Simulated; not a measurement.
# Gd3Ge2NiAl3, r2SCAN: a self-consistent calculation at fixed positions

Program: an electronic-structure code (development build), plane waves with its own PAW datasets. The cell is a known structure type with other elements put in, at an estimated volume. It was generated, and needn't be a real material.

## Input

Lengths are in Å, energies in eV and positions fractional. Keys for the starting density, mixing and convergence are left out.

```yaml
crystal:
  lattice:
    - [7.00159433, 0.0, 0.0]
    - [-3.50079716, 6.0635591, 0.0]
    - [0.0, 0.0, 4.24848063]
  atoms:
    - { symbol: Gd, position: [0.0, 0.40859, 0.5] }
    - { symbol: Gd, position: [0.40859, 0.0, 0.5] }
    - { symbol: Gd, position: [0.59141, 0.59141, 0.5] }
    - { symbol: Ge, position: [0.6667, 0.3333, 0.0] }
    - { symbol: Ge, position: [0.3333, 0.6667, 0.0] }
    - { symbol: Ni, position: [0.0, 0.0, 0.5] }
    - { symbol: Al, position: [0.7666, 0.0, 0.0] }
    - { symbol: Al, position: [0.2334, 0.2334, 0.0] }
    - { symbol: Al, position: [0.0, 0.7666, 0.0] }
kpoints:
  mp_grid: { grid: [3, 3, 4], shift: [0.0, 0.0, 0.5] }
magnetization:
  spin_polarized: false
scf:
  occupations: { method: fermi_dirac, width: 0.0247 }
  lower_state_search: standard
hamiltonian:
  pseudopotentials: { kind: paw }
  xc: r2scan
basis:
  ecutwfc: 500
```

## Result

- Free energy: -44093.5367 eV per cell, -4899.2819 eV per atom (its zero depends on the PAW datasets)
- Energy extrapolated to zero smearing: -44093.5257 eV per cell
- Valence electrons: 109
- k-points at the start of the run: 18 (the crystal's symmetry wasn't imposed)
- Spin: not polarised

Electrons near each atom are the smooth valence density's integral over a sphere (radii in Å: Gd 1.40, Ge 1.40, Ni 1.38, Al 1.40). The spheres may overlap, only waves up to 11 Å⁻¹ are summed, and the values aren't ionic charges.

| Atom | Electrons |
|---|---|
| Gd 1 | 15.91 |
| Gd 2 | 15.91 |
| Gd 3 | 15.92 |
| Ge 4 | 13.15 |
| Ge 5 | 13.15 |
| Ni 6 | 17.64 |
| Al 7 | 2.06 |
| Al 8 | 2.06 |
| Al 9 | 2.06 |

Long-wave Fourier components of the smooth valence density, as its integral over the cell times exp(-iG·r), in electrons:

| h k l | d, Å | Re | Im |
|---|---|---|---|
| 0 1 0 | 6.064 | -3.83 | 0.00 |
| 1 0 0 | 6.064 | -3.83 | 0.00 |
| 1 -1 0 | 6.064 | -3.85 | 0.00 |
| 0 0 1 | 4.248 | -28.8 | 0.00 |
| 1 1 0 | 3.501 | 20.1 | -22.2 |
| 1 -2 0 | 3.501 | 20.1 | -22.2 |
| 2 -1 0 | 3.501 | 20.1 | 22.2 |
| 0 1 1 | 3.479 | -16.1 | -0.01 |
| 0 1 -1 | 3.479 | -16.1 | 0.01 |
| 1 0 1 | 3.479 | -16.1 | 0.01 |
| 1 0 -1 | 3.479 | -16.1 | -0.01 |
| 1 -1 1 | 3.479 | -16.1 | 0.00 |
| 1 -1 -1 | 3.479 | -16.1 | 0.00 |
| 0 2 0 | 3.032 | 22.6 | 0.00 |

This state isn't known to be the ground state.
